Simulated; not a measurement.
# Pd2F4, PBE +U with spin-orbit coupling: a self-consistent calculation at fixed positions

Program: an electronic-structure code (development build), plane waves with its own PAW datasets. The cell is a known structure type with other elements put in, at an estimated volume. It was generated, and needn't be a real material.

## Input

Lengths are in Å, energies in eV and positions fractional. Keys for the starting density, mixing and convergence are left out.

```yaml
crystal:
  lattice:
    - [5.02316566, 0.0, 0.0]
    - [0.0, 5.02316566, 0.0]
    - [0.0, 0.0, 3.30198637]
  atoms:
    - { symbol: Pd, position: [0.0, 0.0, 0.0] }
    - { symbol: Pd, position: [0.5, 0.5, 0.5] }
    - { symbol: F, position: [0.304, 0.304, 0.0] }
    - { symbol: F, position: [0.696, 0.696, 0.0] }
    - { symbol: F, position: [0.804, 0.196, 0.5] }
    - { symbol: F, position: [0.196, 0.804, 0.5] }
kpoints:
  mp_grid: { grid: [4, 4, 5], shift: [0.5, 0.5, 0.5] }
magnetization:
  noncollinear: true
  spin_orbit: true
scf:
  occupations: { method: fermi_dirac, width: 0.0154 }
hamiltonian:
  pseudopotentials: { kind: paw_fr }
  xc: pbe
  hubbard:
    projectors: all-electron-ortho-atomic
    sites: [{ species: Pd, l: d, u: 1.63, j: 0.84 }]
basis:
  ecutwfc: 420
```

## Result

- Free energy: -17177.8168 eV per cell, -2862.9695 eV per atom (its zero depends on the PAW datasets)
- Energy extrapolated to zero smearing: -17177.8136 eV per cell
- Valence electrons: 64
- k-points at the start of the run: 9
- Spin: spinor wavefunctions, with every site's spin moment under 0.01 μB

Electrons near each atom are the smooth valence density's integral over a sphere (radii in Å: Pd 1.40, F 0.96). The spheres may overlap, only waves up to 11 Å⁻¹ are summed, and the values aren't ionic charges.

| Atom | Electrons |
|---|---|
| Pd 1 | 17.05 |
| Pd 2 | 17.05 |
| F 3 | 6.65 |
| F 4 | 6.65 |
| F 5 | 6.65 |
| F 6 | 6.65 |

Eigenvalues of the Hubbard occupation matrices (spin and orbital together):

- Pd 1 4d: 0.65 0.65 0.67 0.67 0.98 0.98 0.99 0.99 0.99 0.99
- Pd 2 4d: 0.65 0.65 0.67 0.67 0.98 0.98 0.99 0.99 0.99 0.99

Long-wave Fourier components of the smooth valence density, as its integral over the cell times exp(-iG·r), in electrons:

| h k l | d, Å | Re | Im |
|---|---|---|---|
| 1 1 0 | 3.552 | 28.3 | 0.00 |
| 1 -1 0 | 3.552 | 28.3 | 0.00 |
| 0 1 1 | 2.759 | 14.7 | 0.00 |
| 0 1 -1 | 2.759 | 14.7 | 0.00 |
| 1 0 1 | 2.759 | 14.7 | 0.00 |
| 1 0 -1 | 2.759 | 14.7 | 0.00 |
| 0 2 0 | 2.512 | 4.73 | 0.00 |
| 2 0 0 | 2.512 | 4.73 | 0.00 |
| 1 1 1 | 2.418 | -16.8 | 0.00 |
| 1 1 -1 | 2.418 | -16.8 | 0.00 |
| 1 -1 1 | 2.418 | 16.8 | 0.00 |
| 1 -1 -1 | 2.418 | 16.8 | 0.00 |
| 1 2 0 | 2.246 | 10.5 | 0.00 |
| 1 -2 0 | 2.246 | -10.5 | 0.00 |

A later search on this cell and these settings reached a state 162 meV per atom lower, so the state above isn't the ground state.
